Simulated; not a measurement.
# PtMn, LDA with spin-orbit coupling: a self-consistent calculation at fixed positions

Program: an electronic-structure code (development build), plane waves with its own PAW datasets. The cell is a crystal's, with a point defect. It was generated, and needn't be a real material.

## Input

Lengths are in Å, energies in eV and positions fractional. Keys for the starting density, mixing and convergence are left out.

```yaml
crystal:
  lattice:
    - [0.004446, 3.175179, 3.070518]
    - [3.196133, -0.037416, 3.112379]
    - [3.187109, 3.208017, -0.028392]
  atoms:
    - { symbol: Pt, position: [0.49252, 0.523885, 0.489904] }
    - { symbol: Mn, position: [0.247746, 0.245675, 0.253876], spin: 4.5, spin_axis: [0.70478, 0.7094, -0.00628] }
kpoints:
  mp_grid: { grid: [5, 5, 5], shift: [0.0, 0.5, 0.0] }
magnetization:
  noncollinear: true
  spin_orbit: true
scf:
  occupations: { method: fermi_dirac }
hamiltonian:
  pseudopotentials: { kind: paw_fr }
  xc: lda
basis:
  ecutwfc: 420
```

## Result

- Free energy: -16115.8759 eV per cell, -8057.9379 eV per atom (its zero depends on the PAW datasets)
- Energy extrapolated to zero smearing: -16115.8595 eV per cell
- Valence electrons: 33
- k-points at the start of the run: 125
- Spin: spinor wavefunctions
- Total spin moment of the cell: about (3.4, -2.0, 2.9) μB

Electrons near each atom are the smooth valence density's integral over a sphere (radii in Å: Pt 1.40, Mn 1.40). The spheres may overlap, only waves up to 11 Å⁻¹ are summed, and the values aren't ionic charges. The spin moments are the program's own, under a smooth weight round each atom that overlaps its neighbours', so an atom can show some of a neighbour's spin and they needn't add up to the total.

| Atom | Electrons | Spin moment (x, y, z), μB |
|---|---|---|
| Pt 1 | 16.75 | 0.16, -0.09, 0.14 |
| Mn 2 | 13.82 | 2.77, -1.58, 2.34 |

Long-wave Fourier components of the smooth valence density, as its integral over the cell times exp(-iG·r), in electrons:

| h k l | d, Å | Re | Im |
|---|---|---|---|
| 0 1 0 | 3.692 | -12.3 | -9.49 |
| 0 0 1 | 3.678 | -13.0 | -12.2 |
| 1 1 1 | 3.634 | -12.8 | 11.8 |
| 1 0 0 | 3.627 | -12.4 | -11.9 |
| 1 0 1 | 3.210 | 0.77 | 1.39 |
| 0 1 1 | 3.189 | 0.77 | -1.01 |
| 1 1 0 | 3.105 | 0.64 | -1.60 |
| 1 -1 0 | 2.264 | 16.1 | 1.41 |
| 1 1 2 | 2.261 | 16.2 | 0.12 |
| 0 1 -1 | 2.257 | 16.0 | -1.20 |
| 1 2 1 | 2.230 | 15.8 | -1.06 |
| 1 0 -1 | 2.220 | 15.9 | 0.20 |
| 2 1 1 | 2.207 | 15.8 | 0.31 |
| 1 -1 1 | 1.942 | -6.11 | -8.84 |

This state isn't known to be the ground state.
